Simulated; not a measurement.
# Se6Ga4, a composed functional: a self-consistent calculation at fixed positions

Program: an electronic-structure code (development build), plane waves with its own PAW datasets. The cell is a crystal's, with a point defect. It was generated, and needn't be a real material.

## Input

Lengths are in Å, energies in eV and positions fractional. Keys for the starting density, mixing and convergence are left out.

```yaml
crystal:
  lattice:
    - [-0.054053, 7.179002, -0.022547]
    - [6.973641, -0.054053, 0.048632]
    - [3.423895, 3.579119, -5.292683]
  atoms:
    - { symbol: Se, position: [0.050027, 0.99668, 0.943384] }
    - { symbol: Se, position: [0.763503, 0.268947, 0.444066] }
    - { symbol: Ga, position: [0.605444, 0.39611, 0.204078] }
    - { symbol: Ga, position: [0.151483, 0.443882, 0.691606] }
    - { symbol: Ga, position: [0.234108, 0.439846, 0.16429] }
    - { symbol: Se, position: [0.146355, 0.874853, 0.678909] }
    - { symbol: Ga, position: [0.953938, 0.655525, 0.6598] }
    - { symbol: Se, position: [0.460985, 0.63681, 0.126794] }
    - { symbol: Se, position: [0.372085, 0.682962, 0.674213] }
    - { symbol: Se, position: [0.383725, 0.150449, 0.174614] }
kpoints:
  mp_grid: { grid: [3, 3, 4], shift: [0.0, 0.0, 0.0] }
magnetization:
  spin_polarized: false
scf:
  occupations: { method: fermi_dirac, width: 0.1242 }
  lower_state_search: "off"
hamiltonian:
  pseudopotentials: { kind: paw }
  xc: { exchange: r2scan, correlation: pbe }
basis:
  ecutwfc: 500
```

## Result

- Free energy: -48017.7272 eV per cell, -4801.7727 eV per atom (its zero depends on the PAW datasets)
- Energy extrapolated to zero smearing: -48017.6321 eV per cell
- Valence electrons: 148
- k-points at the start of the run: 19
- Spin: not polarised

Electrons near each atom are the smooth valence density's integral over a sphere (radii in Å: Se 1.40, Ga 1.40). The spheres may overlap, only waves up to 11 Å⁻¹ are summed, and the values aren't ionic charges.

| Atom | Electrons |
|---|---|
| Se 1 | 15.05 |
| Se 2 | 14.92 |
| Ga 3 | 12.60 |
| Ga 4 | 12.42 |
| Ga 5 | 12.67 |
| Se 6 | 15.71 |
| Ga 7 | 12.46 |
| Se 8 | 15.87 |
| Se 9 | 15.45 |
| Se 10 | 15.17 |

Long-wave Fourier components of the smooth valence density, as the integral over the cell of the density times exp(-iG·r), in electrons:

| h k l | d, Å | Re | Im |
|---|---|---|---|
| 1 0 1 | 5.963 | 5.14 | 29.0 |
| 1 0 0 | 5.929 | -1.18 | -35.0 |
| 0 1 0 | 5.864 | -21.2 | 2.61 |
| 0 1 1 | 5.791 | -32.7 | 8.61 |
| 0 0 1 | 5.305 | 2.67 | 1.99 |
| 1 -1 0 | 5.040 | -0.66 | -7.28 |
| 1 1 1 | 4.964 | -2.26 | 1.95 |
| 1 -1 1 | 3.680 | 31.3 | -9.74 |
| 1 1 0 | 3.635 | 34.3 | 4.58 |
| 1 -1 -1 | 3.628 | 36.8 | 14.7 |
| 1 1 2 | 3.615 | 25.3 | -5.92 |
| 2 0 1 | 3.589 | 33.6 | 2.75 |
| 0 2 1 | 3.486 | 22.4 | -6.77 |
| 1 0 2 | 3.180 | -23.1 | 42.9 |

This state isn't known to be the ground state.
